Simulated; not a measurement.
# FeO3Sr, r2SCAN: a self-consistent calculation at fixed positions

Program: an electronic-structure code (development build), plane waves with its own PAW datasets. The cell is a known structure type with other elements put in, at an estimated volume. It was generated, and needn't be a real material.

## Input

Lengths are in Å, energies in eV and positions fractional. Keys for the starting density, mixing and convergence are left out.

```yaml
crystal:
  lattice:
    - [3.86224114, 0.0, 0.0]
    - [0.0, 3.86224114, 0.0]
    - [0.0, 0.0, 3.86224114]
  atoms:
    - { symbol: Fe, position: [0.0, 0.0, 0.0], spin: 4.0 }
    - { symbol: O, position: [0.5, 0.0, 0.0] }
    - { symbol: O, position: [0.0, 0.5, 0.0] }
    - { symbol: O, position: [0.0, 0.0, 0.5] }
    - { symbol: Sr, position: [0.5, 0.5, 0.5] }
kpoints:
  mp_grid: { grid: [5, 5, 5], shift: [0.0, 0.0, 0.0] }
magnetization:
  spin_polarized: true
scf:
  occupations: { method: fermi_dirac, width: 0.0136 }
hamiltonian:
  pseudopotentials: { kind: paw }
  xc: r2scan
basis:
  ecutwfc: 500
```

## Result

- Free energy: -9750.3032 eV per cell, -1950.0606 eV per atom (its zero depends on the PAW datasets)
- Energy extrapolated to zero smearing: -9750.3029 eV per cell
- Valence electrons: 44
- k-points at the start of the run: 10
- Spin: collinear
- Total spin moment of the cell: about 4.0 μB

Electrons near each atom are the smooth valence density's integral over a sphere (radii in Å: Fe 1.40, O 0.95, Sr 1.40). The spheres may overlap, only waves up to 11 Å⁻¹ are summed, and the values aren't ionic charges. The spin moments are the program's own, from other spheres that don't overlap.

| Atom | Electrons | Spin moment, μB |
|---|---|---|
| Fe 1 | 16.47 | 3.26 |
| O 2 | 5.71 | 0.14 |
| O 3 | 5.71 | 0.14 |
| O 4 | 5.71 | 0.14 |
| Sr 5 | 8.04 | 0.00 |

Long-wave Fourier components of the smooth valence density, as its integral over the cell times exp(-iG·r), in electrons:

| h k l | d, Å | Re | Im |
|---|---|---|---|
| 0 0 1 | 3.862 | 11.6 | 0.00 |
| 0 1 0 | 3.862 | 11.6 | 0.00 |
| 1 0 0 | 3.862 | 11.6 | 0.00 |
| 0 1 1 | 2.731 | 10.4 | 0.00 |
| 0 1 -1 | 2.731 | 10.4 | 0.00 |
| 1 0 1 | 2.731 | 10.4 | 0.00 |
| 1 0 -1 | 2.731 | 10.4 | 0.00 |
| 1 1 0 | 2.731 | 10.4 | 0.00 |
| 1 -1 0 | 2.731 | 10.4 | 0.00 |
| 1 1 1 | 2.230 | -4.26 | 0.00 |
| 1 1 -1 | 2.230 | -4.26 | 0.00 |
| 1 -1 1 | 2.230 | -4.26 | 0.00 |
| 1 -1 -1 | 2.230 | -4.26 | 0.00 |
| 0 0 2 | 1.931 | 18.8 | 0.00 |

This state isn't known to be the ground state.
